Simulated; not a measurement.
# Os4Th2, LDA: a self-consistent calculation at fixed positions

Program: an electronic-structure code (development build), plane waves with its own PAW datasets. The cell is strained, with displaced atoms. It was generated, and needn't be a real material.

## Input

Lengths are in Å, energies in eV and positions fractional. Keys for the starting density, mixing and convergence are left out.

```yaml
crystal:
  lattice:
    - [-0.002578, 3.94027, 3.912137]
    - [3.93397, -0.001859, 3.911418]
    - [3.934215, 3.939795, -0.002104]
  atoms:
    - { symbol: Os, position: [0.61781, 0.62527, 0.631948] }
    - { symbol: Os, position: [0.112495, 0.611052, 0.640592] }
    - { symbol: Os, position: [0.652648, 0.573347, 0.119333] }
    - { symbol: Os, position: [0.596399, 0.117527, 0.645596] }
    - { symbol: Th, position: [0.015367, 0.987335, 0.004181] }
    - { symbol: Th, position: [0.268444, 0.245887, 0.250536] }
kpoints:
  mp_grid: { grid: [4, 4, 4], shift: [0.5, 0.0, 0.5] }
magnetization:
  spin_polarized: false
scf:
  occupations: { method: gaussian, width: 0.1051 }
  lower_state_search: "off"
hamiltonian:
  pseudopotentials: { kind: paw }
  xc: lda
basis:
  ecutwfc: 420
```

## Result

- Free energy: -70218.9762 eV per cell, -11703.1627 eV per atom (its zero depends on the PAW datasets)
- Energy extrapolated to zero smearing: -70218.9603 eV per cell
- Valence electrons: 88
- k-points at the start of the run: 32
- Spin: not polarised

Electrons near each atom are the smooth valence density's integral over a sphere (radii in Å: Os 1.40, Th 1.40). The spheres may overlap, only waves up to 11 Å⁻¹ are summed, and the values aren't ionic charges.

| Atom | Electrons |
|---|---|
| Os 1 | 14.85 |
| Os 2 | 14.86 |
| Os 3 | 14.89 |
| Os 4 | 14.85 |
| Th 5 | 8.66 |
| Th 6 | 8.65 |

Long-wave Fourier components of the smooth valence density, as its integral over the cell times exp(-iG·r), in electrons:

| h k l | d, Å | Re | Im |
|---|---|---|---|
| 1 0 0 | 4.539 | -10.8 | 9.72 |
| 0 0 1 | 4.538 | -7.61 | 12.8 |
| 0 1 0 | 4.538 | -12.9 | 7.33 |
| 1 1 1 | 4.535 | -6.42 | -13.6 |
| 1 0 1 | 3.941 | 2.40 | -0.12 |
| 0 1 1 | 3.935 | -3.73 | -0.58 |
| 1 1 0 | 3.913 | -2.21 | 0.13 |
| 1 -1 0 | 2.785 | 5.29 | -5.71 |
| 1 1 2 | 2.784 | 6.50 | -2.57 |
| 0 1 -1 | 2.777 | 6.57 | -1.57 |
| 2 1 1 | 2.776 | 5.95 | -0.36 |
| 1 0 -1 | 2.776 | 6.12 | 2.96 |
| 1 2 1 | 2.774 | 5.15 | 4.08 |
| 1 -1 1 | 2.375 | 8.21 | -14.2 |

This state isn't known to be the ground state.
